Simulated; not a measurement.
# Te, PBE: a self-consistent calculation at fixed positions

Program: an electronic-structure code (development build), plane waves with its own PAW datasets. The system is an isolated atom, molecule or cluster in a periodic box.

## Input

Lengths are in Å, energies in eV and positions fractional. Keys for the starting density, mixing and convergence are left out.

```yaml
crystal:
  lattice:
    - [7.864499, 0.0, 0.0]
    - [0.0, 5.621335, 0.0]
    - [0.0, 0.0, 8.268332]
  atoms:
    - { symbol: Te, position: [0.774417, 0.734018, 0.654315] }
kpoints:
  mp_grid: { grid: [1, 1, 1], shift: [0.0, 0.0, 0.0] }
magnetization:
  spin_polarized: false
scf:
  occupations: { method: fermi_dirac }
  lower_state_search: "off"
hamiltonian:
  pseudopotentials: { kind: paw }
  xc: pbe
basis:
  ecutwfc: 420
```

## Result

- Free energy: -6977.0617 eV per cell, -6977.0617 eV per atom (its zero depends on the PAW datasets)
- Energy extrapolated to zero smearing: -6976.8734 eV per cell
- Valence electrons: 16
- k-points at the start of the run: 1
- Spin: not polarised

Electrons near each atom are the smooth valence density's integral over a sphere (radii in Å: Te 1.40). The spheres may overlap, only waves up to 11 Å⁻¹ are summed, and the values aren't ionic charges.

| Atom | Electrons |
|---|---|
| Te 1 | 13.83 |

Long-wave Fourier components of the smooth valence density, as its integral over the cell times exp(-iG·r), in electrons:

| h k l | d, Å | Re | Im |
|---|---|---|---|
| 0 0 1 | 8.268 | -8.28 | 12.1 |
| 1 0 0 | 7.864 | 2.22 | 14.3 |
| 1 0 1 | 5.699 | -12.1 | -5.79 |
| 1 0 -1 | 5.699 | 9.75 | -9.16 |
| 0 1 0 | 5.621 | -1.35 | 13.4 |
| 0 1 1 | 4.649 | -9.50 | -8.03 |
| 0 1 -1 | 4.649 | 10.9 | -5.97 |
| 1 1 0 | 4.573 | -12.3 | 0.65 |
| 1 -1 0 | 4.573 | 12.0 | -3.10 |
| 0 0 2 | 4.134 | -4.18 | -10.8 |
| 1 1 1 | 4.002 | 5.99 | -9.82 |
| 1 1 -1 | 4.002 | 7.00 | 9.12 |
| 1 -1 1 | 4.002 | -3.92 | 10.8 |
| 1 -1 -1 | 4.002 | -8.68 | -7.55 |

This state isn't known to be the ground state.
